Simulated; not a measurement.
# WFeBa2O6, a composed functional: a self-consistent calculation at fixed positions

Program: an electronic-structure code (development build), plane waves with its own PAW datasets. The cell matches entry 1531103 of the Crystallography Open Database, at 1.026 times its volume per atom.

## Input

Lengths are in Å, energies in eV and positions fractional. Keys for the starting density, mixing and convergence are left out.

```yaml
crystal:
  lattice:
    - [-2.896986, 2.896986, 4.090212]
    - [2.896986, -2.896986, 4.090212]
    - [2.896986, 2.896986, -4.090212]
  atoms:
    - { symbol: W, position: [0.0, 0.0, 0.0] }
    - { symbol: Fe, position: [0.5, 0.5, 0.0] }
    - { symbol: Ba, position: [0.75, 0.25, 0.5] }
    - { symbol: Ba, position: [0.25, 0.75, 0.5] }
    - { symbol: O, position: [0.24, 0.238, 0.478] }
    - { symbol: O, position: [0.238, 0.76, 0.998] }
    - { symbol: O, position: [0.76, 0.762, 0.522] }
    - { symbol: O, position: [0.762, 0.24, 0.002] }
    - { symbol: O, position: [0.236, 0.236, 0.0] }
    - { symbol: O, position: [0.764, 0.764, 0.0] }
kpoints:
  mp_grid: { grid: [4, 4, 5], shift: [0.5, 0.5, 0.5] }
magnetization:
  spin_polarized: false
scf:
  occupations: { method: cold, width: 0.0562 }
  lower_state_search: "off"
hamiltonian:
  pseudopotentials: { kind: paw }
  xc: { exchange: b88, correlation: lda }
basis:
  ecutwfc: 420
```

## Result

- Free energy: -30565.6749 eV per cell, -3056.5675 eV per atom (its zero depends on the PAW datasets)
- Energy extrapolated to zero smearing: -30565.6749 eV per cell
- Valence electrons: 86
- k-points at the start of the run: 40
- Spin: not polarised

Electrons near each atom are the smooth valence density's integral over a sphere (radii in Å: W 1.40, Fe 1.40, Ba 1.40, O 0.95). The spheres may overlap, only waves up to 11 Å⁻¹ are summed, and the values aren't ionic charges.

| Atom | Electrons |
|---|---|
| W 1 | 13.26 |
| Fe 2 | 15.47 |
| Ba 3 | 7.41 |
| Ba 4 | 7.41 |
| O 5 | 5.74 |
| O 6 | 5.74 |
| O 7 | 5.74 |
| O 8 | 5.74 |
| O 9 | 5.75 |
| O 10 | 5.75 |

Long-wave Fourier components of the smooth valence density, as its integral over the cell times exp(-iG·r), in electrons:

| h k l | d, Å | Re | Im |
|---|---|---|---|
| 0 1 0 | 4.728 | -0.96 | 0.00 |
| 0 1 -1 | 4.728 | -0.96 | 0.00 |
| 1 0 0 | 4.728 | -0.96 | 0.00 |
| 1 0 -1 | 4.728 | -0.96 | 0.00 |
| 1 -1 0 | 4.097 | 22.2 | 0.00 |
| 0 0 1 | 4.097 | 22.2 | 0.00 |
| 1 1 -1 | 4.090 | 22.3 | 0.00 |
| 1 -1 1 | 2.897 | 15.7 | 0.00 |
| 1 -1 -1 | 2.897 | 15.7 | 0.00 |
| 0 2 -1 | 2.895 | 15.8 | 0.00 |
| 1 1 0 | 2.895 | 15.8 | 0.00 |
| 1 1 -2 | 2.895 | 15.8 | 0.00 |
| 2 0 -1 | 2.895 | 15.8 | 0.00 |
| 0 1 1 | 2.470 | -5.08 | 0.00 |

This state isn't known to be the ground state.
